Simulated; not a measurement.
# Ru4S8Se, r2SCAN: a self-consistent calculation at fixed positions

Program: an electronic-structure code (development build), plane waves with its own PAW datasets. The cell is a crystal's, with a point defect. It was generated, and needn't be a real material.

## Input

Lengths are in Å, energies in eV and positions fractional. Keys for the starting density, mixing and convergence are left out.

```yaml
crystal:
  lattice:
    - [5.608408, -0.033345, -0.037875]
    - [-0.033345, 5.67268, 0.008101]
    - [-0.037875, 0.008101, 5.576864]
  atoms:
    - { symbol: Ru, position: [0.975503, 0.995503, 0.998577] }
    - { symbol: Ru, position: [0.508157, 0.004638, 0.451111] }
    - { symbol: Ru, position: [0.502813, 0.494149, 0.008395] }
    - { symbol: Ru, position: [0.019157, 0.498916, 0.496916] }
    - { symbol: S, position: [0.595784, 0.660838, 0.6262] }
    - { symbol: S, position: [0.87816, 0.394684, 0.140967] }
    - { symbol: S, position: [0.143364, 0.887198, 0.375061] }
    - { symbol: S, position: [0.400059, 0.141501, 0.89148] }
    - { symbol: S, position: [0.341564, 0.330369, 0.363499] }
    - { symbol: S, position: [0.150345, 0.65074, 0.864997] }
    - { symbol: S, position: [0.845313, 0.163125, 0.639849] }
    - { symbol: S, position: [0.63542, 0.866651, 0.113832] }
    - { symbol: Se, position: [0.835566, 0.659501, 0.002011] }
kpoints:
  mp_grid: { grid: [3, 3, 3], shift: [0.5, 0.5, 0.0] }
magnetization:
  spin_polarized: false
scf:
  occupations: { method: fermi_dirac }
  lower_state_search: "off"
hamiltonian:
  pseudopotentials: { kind: paw }
  xc: r2scan
total_charge: -1
basis:
  ecutwfc: 500
```

## Result

- Free energy: -36255.7229 eV per cell, -2788.9018 eV per atom (its zero depends on the PAW datasets)
- Energy extrapolated to zero smearing: -36255.6063 eV per cell
- Valence electrons: 129
- k-points at the start of the run: 14
- Spin: not polarised

Electrons near each atom are the smooth valence density's integral over a sphere (radii in Å: Ru 1.40, S 1.32, Se 1.40). The spheres may overlap, only waves up to 11 Å⁻¹ are summed, and the values aren't ionic charges.

| Atom | Electrons |
|---|---|
| Ru 1 | 16.24 |
| Ru 2 | 16.10 |
| Ru 3 | 16.34 |
| Ru 4 | 15.83 |
| S 5 | 5.68 |
| S 6 | 7.04 |
| S 7 | 5.75 |
| S 8 | 5.63 |
| S 9 | 5.91 |
| S 10 | 6.26 |
| S 11 | 5.69 |
| S 12 | 7.10 |
| Se 13 | 18.86 |

Long-wave Fourier components of the smooth valence density, as its integral over the cell times exp(-iG·r), in electrons:

| h k l | d, Å | Re | Im |
|---|---|---|---|
| 0 1 0 | 5.672 | -6.66 | 10.9 |
| 1 0 0 | 5.608 | 5.31 | 12.5 |
| 0 0 1 | 5.577 | 15.0 | -5.27 |
| 1 -1 0 | 4.012 | 3.94 | -8.21 |
| 0 1 1 | 3.982 | -7.30 | 8.93 |
| 1 0 -1 | 3.981 | 5.78 | 11.7 |
| 0 1 -1 | 3.971 | -5.51 | 14.1 |
| 1 1 0 | 3.965 | -13.7 | 3.83 |
| 1 0 1 | 3.928 | 4.65 | 16.9 |
| 1 -1 -1 | 3.275 | 41.1 | -13.1 |
| 1 1 -1 | 3.243 | 23.0 | -4.05 |
| 1 -1 1 | 3.239 | 37.4 | -10.1 |
| 1 1 1 | 3.220 | 21.3 | 6.57 |
| 0 2 0 | 2.836 | 28.5 | -8.29 |

This state isn't known to be the ground state.
